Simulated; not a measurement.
# Pr2O2Br2, r2SCAN +U: a self-consistent calculation at fixed positions

Program: an electronic-structure code (development build), plane waves with its own PAW datasets. The cell is a known structure type with other elements put in, at an estimated volume. It was generated, and needn't be a real material.

## Input

Lengths are in Å, energies in eV and positions fractional. Keys for the starting density, mixing and convergence are left out.

```yaml
crystal:
  lattice:
    - [4.171137, 0.0, 0.0]
    - [0.0, 4.171137, 0.0]
    - [0.0, 0.0, 7.851734]
  atoms:
    - { symbol: Pr, position: [0.0, 0.5, 0.16], spin: 2.0 }
    - { symbol: Pr, position: [0.5, 0.0, 0.84], spin: 2.0 }
    - { symbol: O, position: [0.0, 0.0, 0.0] }
    - { symbol: O, position: [0.5, 0.5, 0.0] }
    - { symbol: Br, position: [0.0, 0.5, 0.64] }
    - { symbol: Br, position: [0.5, 0.0, 0.36] }
kpoints:
  mp_grid: { grid: [4, 4, 3], shift: [0.5, 0.5, 0.5] }
magnetization:
  spin_polarized: true
scf:
  occupations: { method: fermi_dirac }
hamiltonian:
  pseudopotentials: { kind: paw }
  xc: r2scan
  hubbard:
    sites: [{ species: Pr, l: f, u_eff: 6.41 }]
    projectors: all-electron-ortho-atomic
basis:
  ecutwfc: 500
```

## Result

- Free energy: -20633.0859 eV per cell, -3438.8476 eV per atom (its zero depends on the PAW datasets)
- Energy extrapolated to zero smearing: -20633.0859 eV per cell
- Valence electrons: 52
- k-points at the start of the run: 24 (the crystal's symmetry wasn't imposed)
- Spin: collinear
- Total spin moment of the cell: about 4.0 μB

Electrons near each atom are the smooth valence density's integral over a sphere (radii in Å: Pr 1.40, O 0.95, Br 1.40). The spheres may overlap, only waves up to 11 Å⁻¹ are summed, and the values aren't ionic charges. The spin moments are the program's own, from other spheres that don't overlap.

| Atom | Electrons | Spin moment, μB |
|---|---|---|
| Pr 1 | 10.24 | 1.93 |
| Pr 2 | 10.24 | 1.93 |
| O 3 | 5.70 | -0.03 |
| O 4 | 5.70 | -0.03 |
| Br 5 | 6.12 | -0.01 |
| Br 6 | 6.12 | -0.01 |

Long-wave Fourier components of the smooth valence density, as its integral over the cell times exp(-iG·r), in electrons:

| h k l | d, Å | Re | Im |
|---|---|---|---|
| 0 0 1 | 7.852 | 15.7 | 0.00 |
| 0 0 2 | 3.926 | 2.59 | 0.00 |
| 0 1 1 | 3.684 | 0.00 | 5.79 |
| 0 1 -1 | 3.684 | 0.00 | -5.79 |
| 1 0 1 | 3.684 | 0.00 | -5.79 |
| 1 0 -1 | 3.684 | 0.00 | 5.79 |
| 1 1 0 | 2.949 | -7.38 | 0.00 |
| 1 -1 0 | 2.949 | -7.38 | 0.00 |
| 0 1 2 | 2.859 | 0.00 | 14.6 |
| 0 1 -2 | 2.859 | 0.00 | -14.6 |
| 1 0 2 | 2.859 | 0.00 | -14.6 |
| 1 0 -2 | 2.859 | 0.00 | 14.6 |
| 1 1 1 | 2.761 | 6.44 | 0.01 |
| 1 1 -1 | 2.761 | 6.44 | -0.01 |

This state isn't known to be the ground state. An open f shell has many self-consistent states, and a run often ends in a higher one.
